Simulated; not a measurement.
# Cl8SbI3, LDA with spin-orbit coupling: a self-consistent calculation at fixed positions

Program: an electronic-structure code (development build), plane waves with its own PAW datasets. The cell is strained, with displaced atoms. It was generated, and needn't be a real material.

## Input

Lengths are in Å, energies in eV and positions fractional. Keys for the starting density, mixing and convergence are left out.

```yaml
crystal:
  lattice:
    - [7.127633, 0.006554, 0.00897]
    - [1.053608, 7.12958, 0.025995]
    - [0.987466, 0.109148, 7.787308]
  atoms:
    - { symbol: Cl, position: [0.505962, 0.247386, 0.919719] }
    - { symbol: Cl, position: [0.507028, 0.750979, 0.082403] }
    - { symbol: Cl, position: [0.840134, 0.213574, 0.491302] }
    - { symbol: Cl, position: [0.174095, 0.77743, 0.512575] }
    - { symbol: Cl, position: [0.709144, 0.70464, 0.442295] }
    - { symbol: Cl, position: [0.282582, 0.299674, 0.563464] }
    - { symbol: Sb, position: [0.997736, 0.50192, 0.498569] }
    - { symbol: I, position: [0.004731, 0.982351, 0.00568] }
    - { symbol: I, position: [0.657167, 0.228848, 0.1725] }
    - { symbol: I, position: [0.355338, 0.763095, 0.817141] }
    - { symbol: Cl, position: [0.107015, 0.469772, 0.199637] }
    - { symbol: Cl, position: [0.895908, 0.523405, 0.802577] }
kpoints:
  mp_grid: { grid: [3, 3, 3], shift: [0.5, 0.5, 0.0] }
magnetization:
  noncollinear: true
  spin_orbit: true
scf:
  occupations: { method: fermi_dirac }
hamiltonian:
  pseudopotentials: { kind: paw_fr }
  xc: lda
basis:
  ecutwfc: 420
```

## Result

- Free energy: -36771.2483 eV per cell, -3064.2707 eV per atom (its zero depends on the PAW datasets)
- Energy extrapolated to zero smearing: -36771.2372 eV per cell
- Valence electrons: 122
- k-points at the start of the run: 14
- Spin: spinor wavefunctions, with every site's spin moment under 0.01 μB

Electrons near each atom are the smooth valence density's integral over a sphere (radii in Å: Cl 1.28, Sb 1.40, I 1.40). The spheres may overlap, only waves up to 11 Å⁻¹ are summed, and the values aren't ionic charges.

| Atom | Electrons |
|---|---|
| Cl 1 | 6.11 |
| Cl 2 | 6.07 |
| Cl 3 | 6.11 |
| Cl 4 | 6.11 |
| Cl 5 | 6.13 |
| Cl 6 | 6.14 |
| Sb 7 | 13.11 |
| I 8 | 14.93 |
| I 9 | 14.92 |
| I 10 | 14.88 |
| Cl 11 | 6.14 |
| Cl 12 | 6.13 |

Long-wave Fourier components of the smooth valence density, as its integral over the cell times exp(-iG·r), in electrons:

| h k l | d, Å | Re | Im |
|---|---|---|---|
| 0 0 1 | 7.786 | 6.31 | 0.04 |
| 0 1 0 | 7.128 | -8.04 | 1.76 |
| 1 0 0 | 6.996 | 11.5 | 0.48 |
| 1 0 1 | 5.555 | 3.12 | -0.39 |
| 1 1 0 | 5.396 | 13.6 | 0.38 |
| 0 1 1 | 5.303 | 6.97 | -0.65 |
| 0 1 -1 | 5.212 | 42.2 | 1.49 |
| 1 0 -1 | 4.912 | -32.4 | 2.33 |
| 1 1 1 | 4.678 | 41.9 | 1.64 |
| 1 -1 0 | 4.668 | -25.4 | 0.54 |
| 1 1 -1 | 4.226 | 14.7 | 1.76 |
| 1 -1 1 | 4.135 | 10.1 | -2.42 |
| 0 0 2 | 3.893 | 20.7 | -2.07 |
| 1 -1 -1 | 3.884 | 9.12 | -1.74 |

This state isn't known to be the ground state.
